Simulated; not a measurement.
# Ca2N, PBE: a self-consistent calculation at fixed positions

Program: an electronic-structure code (development build), plane waves with its own PAW datasets. The cell matches entry 2200084 of the Crystallography Open Database, at 1.036 times its volume per atom.

## Input

Lengths are in Å, energies in eV and positions fractional. Keys for the starting density, mixing and convergence are left out.

```yaml
crystal:
  lattice:
    - [1.835191, 3.178644, 0.0]
    - [-1.835191, 3.178644, 0.0]
    - [-1.835191, 1.059545, 6.399465]
  atoms:
    - { symbol: Ca, position: [0.26631, 0.46738, 0.79893] }
    - { symbol: Ca, position: [0.73369, 0.53262, 0.20107] }
    - { symbol: "N", position: [0.0, 1.0, 0.9999] }
kpoints:
  mp_grid: { grid: [6, 6, 3], shift: [0.0, 0.5, 0.0] }
magnetization:
  spin_polarized: false
scf:
  occupations: { method: fermi_dirac }
  lower_state_search: "off"
hamiltonian:
  pseudopotentials: { kind: paw }
  xc: pbe
basis:
  ecutwfc: 420
```

## Result

- Free energy: -4019.9437 eV per cell, -1339.9812 eV per atom (its zero depends on the PAW datasets)
- Energy extrapolated to zero smearing: -4019.9251 eV per cell
- Valence electrons: 25
- k-points at the start of the run: 33
- Spin: not polarised

Electrons near each atom are the smooth valence density's integral over a sphere (radii in Å: Ca 1.40, N 1.02). The spheres may overlap, only waves up to 11 Å⁻¹ are summed, and the values aren't ionic charges.

| Atom | Electrons |
|---|---|
| Ca 1 | 8.53 |
| Ca 2 | 8.53 |
| N 3 | 4.70 |

Long-wave Fourier components of the smooth valence density, as its integral over the cell times exp(-iG·r), in electrons:

| h k l | d, Å | Re | Im |
|---|---|---|---|
| 0 0 1 | 6.399 | 9.99 | 0.00 |
| 0 0 2 | 3.200 | -5.79 | 0.00 |
| 1 0 0 | 3.136 | 2.54 | 0.00 |
| 1 1 0 | 3.136 | 2.54 | 0.00 |
| 0 1 1 | 3.136 | 2.54 | 0.00 |
| 0 1 0 | 3.018 | -7.54 | 0.00 |
| 1 0 -1 | 3.018 | -7.54 | 0.00 |
| 1 1 1 | 3.018 | -7.54 | 0.00 |
| 1 0 1 | 2.650 | 12.4 | 0.00 |
| 1 1 -1 | 2.650 | 12.4 | 0.00 |
| 0 1 2 | 2.650 | 12.4 | 0.00 |
| 0 1 -1 | 2.449 | -1.84 | 0.00 |
| 1 0 -2 | 2.449 | -1.84 | 0.00 |
| 1 1 2 | 2.449 | -1.84 | 0.00 |

This state isn't known to be the ground state.
